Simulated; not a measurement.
# Fe, PBE: a self-consistent calculation at fixed positions

Program: an electronic-structure code (development build), plane waves with its own PAW datasets. The cell is a known structure type with other elements put in, at an estimated volume. It was generated, and needn't be a real material.

## Input

Lengths are in Å, energies in eV and positions fractional. Keys for the starting density, mixing and convergence are left out.

```yaml
crystal:
  lattice:
    - [0.0, 1.765394, 1.765394]
    - [1.765394, 0.0, 1.765394]
    - [1.765394, 1.765394, 0.0]
  atoms:
    - { symbol: Fe, position: [0.0, 0.0, 0.0] }
kpoints:
  mp_grid: { grid: [9, 9, 9], shift: [0.0, 0.0, 0.0] }
magnetization:
  spin_polarized: false
scf:
  occupations: { method: cold, width: 0.0508 }
  lower_state_search: "off"
hamiltonian:
  pseudopotentials: { kind: paw }
  xc: pbe
basis:
  ecutwfc: 420
```

## Result

- Free energy: -4480.2904 eV per cell, -4480.2904 eV per atom (its zero depends on the PAW datasets)
- Energy extrapolated to zero smearing: -4480.2900 eV per cell
- Valence electrons: 16
- k-points at the start of the run: 35
- Spin: not polarised

Electrons near each atom are the smooth valence density's integral over a sphere (radii in Å: Fe 1.40). The spheres may overlap, only waves up to 11 Å⁻¹ are summed, and the values aren't ionic charges.

| Atom | Electrons |
|---|---|
| Fe 1 | 16.16 |

Long-wave Fourier components of the smooth valence density, as its integral over the cell times exp(-iG·r), in electrons:

| h k l | d, Å | Re | Im |
|---|---|---|---|
| 0 0 1 | 2.038 | 8.48 | 0.00 |
| 0 1 0 | 2.038 | 8.48 | 0.00 |
| 1 0 0 | 2.038 | 8.48 | 0.00 |
| 1 1 1 | 2.038 | 8.48 | 0.00 |
| 0 1 1 | 1.765 | 7.29 | 0.00 |
| 1 0 1 | 1.765 | 7.29 | 0.00 |
| 1 1 0 | 1.765 | 7.29 | 0.00 |
| 0 1 -1 | 1.248 | 4.30 | 0.00 |
| 1 0 -1 | 1.248 | 4.30 | 0.00 |
| 1 1 2 | 1.248 | 4.30 | 0.00 |
| 1 -1 0 | 1.248 | 4.30 | 0.00 |
| 1 2 1 | 1.248 | 4.30 | 0.00 |
| 2 1 1 | 1.248 | 4.30 | 0.00 |
| 0 1 2 | 1.065 | 2.94 | 0.00 |

This state isn't known to be the ground state.
